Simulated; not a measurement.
# RbHgN3O6, r2SCAN: a self-consistent calculation at fixed positions

Program: an electronic-structure code (development build), plane waves with its own PAW datasets. The cell is disordered. It was generated, and needn't be a real material.

## Input

Lengths are in Å, energies in eV and positions fractional. Keys for the starting density, mixing and convergence are left out.

```yaml
crystal:
  lattice:
    - [5.717312, -0.134712, -1.313157]
    - [0.289445, 4.820016, 0.367597]
    - [-1.023598, 0.297658, 6.238269]
  atoms:
    - { symbol: Rb, position: [0.183186, 0.327749, 0.633274] }
    - { symbol: Hg, position: [0.608889, 0.046249, 0.180627] }
    - { symbol: "N", position: [0.790093, 0.151299, 0.88529] }
    - { symbol: "N", position: [0.574431, 0.795513, 0.825676] }
    - { symbol: "N", position: [0.312052, 0.608591, 0.081605] }
    - { symbol: O, position: [0.423223, 0.777692, 0.418431] }
    - { symbol: O, position: [0.040558, 0.877703, 0.304097] }
    - { symbol: O, position: [0.655125, 0.548625, 0.324723] }
    - { symbol: O, position: [0.871432, 0.571662, 0.128035] }
    - { symbol: O, position: [0.645496, 0.217541, 0.537899] }
    - { symbol: O, position: [0.971239, 0.788246, 0.8927] }
kpoints:
  mp_grid: { grid: [4, 4, 3], shift: [0.5, 0.0, 0.5] }
magnetization:
  spin_polarized: false
scf:
  occupations: { method: cold, width: 0.0942 }
  lower_state_search: "off"
hamiltonian:
  pseudopotentials: { kind: paw }
  xc: r2scan
basis:
  ecutwfc: 500
```

## Result

- Free energy: -21633.6588 eV per cell, -1966.6963 eV per atom (its zero depends on the PAW datasets)
- Energy extrapolated to zero smearing: -21633.6602 eV per cell
- Valence electrons: 80
- k-points at the start of the run: 24
- Spin: not polarised

Electrons near each atom are the smooth valence density's integral over a sphere (radii in Å: Rb 1.40, Hg 1.40, N 1.02, O 0.95). The spheres may overlap, only waves up to 11 Å⁻¹ are summed, and the values aren't ionic charges.

| Atom | Electrons |
|---|---|
| Rb 1 | 7.46 |
| Hg 2 | 18.32 |
| N 3 | 4.10 |
| N 4 | 4.09 |
| N 5 | 4.12 |
| O 6 | 5.20 |
| O 7 | 5.24 |
| O 8 | 5.26 |
| O 9 | 5.17 |
| O 10 | 5.26 |
| O 11 | 5.20 |

Long-wave Fourier components of the smooth valence density, as its integral over the cell times exp(-iG·r), in electrons:

| h k l | d, Å | Re | Im |
|---|---|---|---|
| 0 0 1 | 5.807 | 5.25 | -17.8 |
| 1 0 0 | 5.417 | -11.6 | 16.4 |
| 1 0 -1 | 5.043 | -6.09 | -2.84 |
| 0 1 0 | 4.802 | 10.2 | 5.69 |
| 0 1 1 | 3.959 | 10.7 | 0.28 |
| 1 1 0 | 3.718 | -3.13 | 12.6 |
| 1 -1 -1 | 3.568 | 0.67 | -9.35 |
| 0 1 -1 | 3.487 | -1.84 | 12.2 |
| 1 -1 0 | 3.481 | -12.9 | 4.80 |
| 1 1 -1 | 3.394 | -8.33 | 9.54 |
| 1 0 1 | 3.369 | 12.0 | 16.1 |
| 1 0 -2 | 3.103 | 2.83 | -11.0 |
| 2 0 -1 | 2.922 | 8.15 | 10.4 |
| 1 1 1 | 2.921 | -1.78 | 9.07 |

This state isn't known to be the ground state.
